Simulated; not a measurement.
# Cu2TiAl, PBE: a self-consistent calculation at fixed positions

Program: an electronic-structure code (development build), plane waves with its own PAW datasets. The cell is a crystal's, with a point defect. It was generated, and needn't be a real material.

## Input

Lengths are in Å, energies in eV and positions fractional. Keys for the starting density, mixing and convergence are left out.

```yaml
crystal:
  lattice:
    - [0.116224, 2.97566, 2.853453]
    - [3.193692, -0.032012, 3.001689]
    - [3.067545, 2.99775, 0.094134]
  atoms:
    - { symbol: Cu, position: [0.055125, 0.928577, 0.015836] }
    - { symbol: Ti, position: [0.497711, 0.51818, 0.49506] }
    - { symbol: Al, position: [0.252588, 0.24247, 0.256783] }
    - { symbol: Cu, position: [0.778504, 0.837383, 0.757953] }
kpoints:
  mp_grid: { grid: [5, 5, 5], shift: [0.5, 0.5, 0.5] }
magnetization:
  spin_polarized: false
scf:
  occupations: { method: fermi_dirac, width: 0.0423 }
  lower_state_search: "off"
hamiltonian:
  pseudopotentials: { kind: paw }
  xc: pbe
basis:
  ecutwfc: 420
```

## Result

- Free energy: -16287.3648 eV per cell, -4071.8412 eV per atom (its zero depends on the PAW datasets)
- Energy extrapolated to zero smearing: -16287.3574 eV per cell
- Valence electrons: 53
- k-points at the start of the run: 63
- Spin: not polarised

Electrons near each atom are the smooth valence density's integral over a sphere (radii in Å: Cu 1.40, Ti 1.40, Al 1.40). The spheres may overlap, only waves up to 11 Å⁻¹ are summed, and the values aren't ionic charges.

| Atom | Electrons |
|---|---|
| Cu 1 | 18.93 |
| Ti 2 | 11.15 |
| Al 3 | 2.52 |
| Cu 4 | 19.04 |

Long-wave Fourier components of the smooth valence density, as the integral over the cell of the density times exp(-iG·r), in electrons:

| h k l | d, Å | Re | Im |
|---|---|---|---|
| 0 1 0 | 3.561 | 14.0 | 20.1 |
| 1 1 1 | 3.510 | -3.53 | -9.53 |
| 0 0 1 | 3.365 | 8.00 | 12.7 |
| 1 0 0 | 3.330 | 9.16 | 8.90 |
| 0 1 1 | 3.065 | 8.50 | 12.7 |
| 1 0 1 | 3.002 | 5.71 | -2.61 |
| 1 1 0 | 2.873 | 10.1 | 10.2 |
| 1 2 1 | 2.187 | 19.0 | -7.43 |
| 1 -1 0 | 2.147 | 24.6 | -3.53 |
| 1 1 2 | 2.142 | 25.1 | -10.1 |
| 0 1 -1 | 2.095 | 25.2 | -0.25 |
| 2 1 1 | 2.057 | 22.4 | -13.6 |
| 1 0 -1 | 2.016 | 27.0 | -4.33 |
| 0 2 1 | 1.882 | -6.70 | 4.04 |

This state isn't known to be the ground state.
